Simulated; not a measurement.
# VO2, PBE: a self-consistent calculation at fixed positions

Program: an electronic-structure code (development build), plane waves with its own PAW datasets. The system is an isolated atom, molecule or cluster in a periodic box.

## Input

Lengths are in Å, energies in eV and positions fractional. Keys for the starting density, mixing and convergence are left out.

```yaml
crystal:
  lattice:
    - [9.586938, 0.0, 0.0]
    - [0.0, 9.817954, 0.0]
    - [0.0, 0.0, 9.844564]
  atoms:
    - { symbol: V, position: [0.499143137, 0.498553776, 0.498637241], spin: 2 }
    - { symbol: O, position: [0.385400855, 0.376332388, 0.624684832] }
    - { symbol: O, position: [0.614599145, 0.623667612, 0.375315168] }
kpoints:
  mp_grid: { grid: [1, 1, 1], shift: [0.0, 0.0, 0.0] }
magnetization:
  spin_polarized: true
scf:
  occupations: { method: cold, width: 0.0439 }
hamiltonian:
  pseudopotentials: { kind: paw }
  xc: pbe
basis:
  ecutwfc: 420
```

## Result

- Free energy: -4040.0112 eV per cell, -1346.6704 eV per atom (its zero depends on the PAW datasets)
- Energy extrapolated to zero smearing: -4040.0083 eV per cell
- Valence electrons: 25
- k-points at the start of the run: 1
- Spin: collinear
- Total spin moment of the cell: about 1.0 μB

Electrons near each atom are the smooth valence density's integral over a sphere (radii in Å: V 1.40, O 0.95). The spheres may overlap, only waves up to 11 Å⁻¹ are summed, and the values aren't ionic charges. The spin moments are the program's own, from other spheres that don't overlap.

| Atom | Electrons | Spin moment, μB |
|---|---|---|
| V 1 | 11.70 | 1.83 |
| O 2 | 5.34 | -0.62 |
| O 3 | 5.33 | -0.64 |

Long-wave Fourier components of the smooth valence density, as its integral over the cell times exp(-iG·r), in electrons:

| h k l | d, Å | Re | Im |
|---|---|---|---|
| 0 0 1 | 9.845 | -20.4 | -0.08 |
| 0 1 0 | 9.818 | -20.4 | -0.09 |
| 1 0 0 | 9.587 | -20.9 | -0.06 |
| 0 1 1 | 6.952 | 23.2 | 0.17 |
| 0 1 -1 | 6.952 | 11.2 | 0.01 |
| 1 0 1 | 6.868 | 23.1 | 0.13 |
| 1 0 -1 | 6.868 | 11.8 | -0.02 |
| 1 1 0 | 6.859 | 11.9 | 0.14 |
| 1 -1 0 | 6.859 | 23.1 | -0.03 |
| 1 1 1 | 5.628 | -19.4 | -0.22 |
| 1 1 -1 | 5.628 | -3.00 | -0.06 |
| 1 -1 1 | 5.628 | -18.4 | -0.05 |
| 1 -1 -1 | 5.628 | -19.4 | 0.12 |
| 0 0 2 | 4.922 | 10.4 | 0.15 |

This state isn't known to be the ground state.
